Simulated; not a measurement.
# F6LuRb2K, r2SCAN: a self-consistent calculation at fixed positions

Program: an electronic-structure code (development build), plane waves with its own PAW datasets. The cell is a known structure type with other elements put in, at an estimated volume. It was generated, and needn't be a real material.

## Input

Lengths are in Å, energies in eV and positions fractional. Keys for the starting density, mixing and convergence are left out.

```yaml
crystal:
  lattice:
    - [0.0, 4.59911, 4.59911]
    - [4.59911, 0.0, 4.59911]
    - [4.59911, 4.59911, 0.0]
  atoms:
    - { symbol: F, position: [0.7807, 0.2193, 0.2193] }
    - { symbol: F, position: [0.2193, 0.7807, 0.2193] }
    - { symbol: F, position: [0.2193, 0.7807, 0.7807] }
    - { symbol: F, position: [0.7807, 0.2193, 0.7807] }
    - { symbol: F, position: [0.2193, 0.2193, 0.7807] }
    - { symbol: F, position: [0.7807, 0.7807, 0.2193] }
    - { symbol: Lu, position: [0.0, 0.0, 0.0] }
    - { symbol: Rb, position: [0.25, 0.25, 0.25] }
    - { symbol: Rb, position: [0.75, 0.75, 0.75] }
    - { symbol: K, position: [0.5, 0.5, 0.5] }
kpoints:
  mp_grid: { grid: [4, 4, 4], shift: [0.0, 0.0, 0.0] }
magnetization:
  spin_polarized: false
scf:
  occupations: { method: fermi_dirac, width: 0.0109 }
  lower_state_search: "off"
hamiltonian:
  pseudopotentials: { kind: paw }
  xc: r2scan
basis:
  ecutwfc: 500
```

## Result

- Free energy: -27718.0966 eV per cell, -2771.8097 eV per atom (its zero depends on the PAW datasets)
- Energy extrapolated to zero smearing: -27718.0966 eV per cell
- Valence electrons: 94
- k-points at the start of the run: 8
- Spin: not polarised

Electrons near each atom are the smooth valence density's integral over a sphere (radii in Å: F 0.96, Lu 1.40, Rb 1.40, K 1.40). The spheres may overlap, only waves up to 11 Å⁻¹ are summed, and the values aren't ionic charges.

| Atom | Electrons |
|---|---|
| F 1 | 6.78 |
| F 2 | 6.78 |
| F 3 | 6.78 |
| F 4 | 6.78 |
| F 5 | 6.78 |
| F 6 | 6.78 |
| Lu 7 | 23.78 |
| Rb 8 | 7.44 |
| Rb 9 | 7.44 |
| K 10 | 7.87 |

Long-wave Fourier components of the smooth valence density, as its integral over the cell times exp(-iG·r), in electrons:

| h k l | d, Å | Re | Im |
|---|---|---|---|
| 0 0 1 | 5.311 | 22.0 | 0.00 |
| 0 1 0 | 5.311 | 22.0 | 0.00 |
| 1 0 0 | 5.311 | 22.0 | 0.00 |
| 1 1 1 | 5.311 | 22.0 | 0.00 |
| 0 1 1 | 4.599 | 29.1 | 0.00 |
| 1 0 1 | 4.599 | 29.1 | 0.00 |
| 1 1 0 | 4.599 | 29.1 | 0.00 |
| 0 1 -1 | 3.252 | 22.7 | 0.00 |
| 1 0 -1 | 3.252 | 22.7 | 0.00 |
| 1 1 2 | 3.252 | 22.7 | 0.00 |
| 1 -1 0 | 3.252 | 22.7 | 0.00 |
| 1 2 1 | 3.252 | 22.7 | 0.00 |
| 2 1 1 | 3.252 | 22.7 | 0.00 |
| 0 1 2 | 2.773 | 10.0 | 0.00 |

This state isn't known to be the ground state.
